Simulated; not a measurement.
# MnV2O6, PBE +U: a self-consistent calculation at fixed positions

Program: an electronic-structure code (development build), plane waves with its own PAW datasets. The cell matches entry 2002874 of the Crystallography Open Database, at 1.036 times its volume per atom.

## Input

Lengths are in Å, energies in eV and positions fractional. Keys for the starting density, mixing and convergence are left out.

```yaml
crystal:
  lattice:
    - [4.69964188, 1.78848466, 0.0]
    - [4.69964188, -1.78848466, 0.0]
    - [2.6342583, 0.0, -6.31595644]
  atoms:
    - { symbol: Mn, position: [0.0, 0.0, 0.0] }
    - { symbol: V, position: [0.8094, 0.8094, 0.6476] }
    - { symbol: V, position: [0.1906, 0.1906, 0.3524] }
    - { symbol: O, position: [0.657, 0.657, 0.8841] }
    - { symbol: O, position: [0.343, 0.343, 0.1159] }
    - { symbol: O, position: [0.9656, 0.9656, 0.7116] }
    - { symbol: O, position: [0.0344, 0.0344, 0.2884] }
    - { symbol: O, position: [0.6939, 0.6939, 0.436] }
    - { symbol: O, position: [0.3061, 0.3061, 0.564] }
kpoints:
  mp_grid: { grid: [5, 5, 3], shift: [0.5, 0.5, 0.0] }
magnetization:
  spin_polarized: true
scf:
  occupations: { method: fermi_dirac }
hamiltonian:
  pseudopotentials: { kind: paw }
  xc: pbe
  hubbard:
    projectors: all-electron-ortho-atomic
    sites:
      - { species: Mn, l: d, u_eff: 1.32 }
      - { species: V, l: d, u_eff: 4.16 }
basis:
  ecutwfc: 420
```

## Result

- Free energy: -13123.5473 eV per cell, -1458.1719 eV per atom (its zero depends on the PAW datasets)
- Energy extrapolated to zero smearing: -13123.5468 eV per cell
- Valence electrons: 77
- k-points at the start of the run: 24
- Spin: collinear
- Total spin moment of the cell: about 5.0 μB

Electrons near each atom are the smooth valence density's integral over a sphere (radii in Å: Mn 1.40, V 1.40, O 0.95). The spheres may overlap, only waves up to 11 Å⁻¹ are summed, and the values aren't ionic charges. The spin moments are the program's own, from other spheres that don't overlap.

| Atom | Electrons | Spin moment, μB |
|---|---|---|
| Mn 1 | 13.94 | 4.06 |
| V 2 | 14.07 | 0.20 |
| V 3 | 14.07 | 0.20 |
| O 4 | 5.70 | -0.04 |
| O 5 | 5.70 | -0.04 |
| O 6 | 5.72 | -0.04 |
| O 7 | 5.72 | -0.04 |
| O 8 | 5.77 | -0.02 |
| O 9 | 5.77 | -0.02 |

Long-wave Fourier components of the smooth valence density, as its integral over the cell times exp(-iG·r), in electrons:

| h k l | d, Å | Re | Im |
|---|---|---|---|
| 0 0 1 | 6.316 | -4.84 | 0.00 |
| 1 1 1 | 4.467 | 11.6 | 0.00 |
| 1 1 0 | 4.338 | -5.06 | 0.00 |
| 0 1 0 | 3.307 | 17.8 | 0.00 |
| 1 0 0 | 3.307 | 17.8 | 0.00 |
| 1 1 2 | 3.207 | 27.0 | 0.00 |
| 0 0 2 | 3.158 | 5.03 | 0.00 |
| 0 1 1 | 3.124 | -12.2 | 0.00 |
| 1 0 1 | 3.124 | -12.2 | 0.00 |
| 1 1 -1 | 3.067 | 28.7 | 0.00 |
| 0 1 -1 | 2.768 | 18.5 | 0.00 |
| 1 0 -1 | 2.768 | 18.5 | 0.00 |
| 0 1 2 | 2.472 | 0.25 | 0.00 |
| 1 0 2 | 2.472 | 0.25 | 0.00 |

This state isn't known to be the ground state.
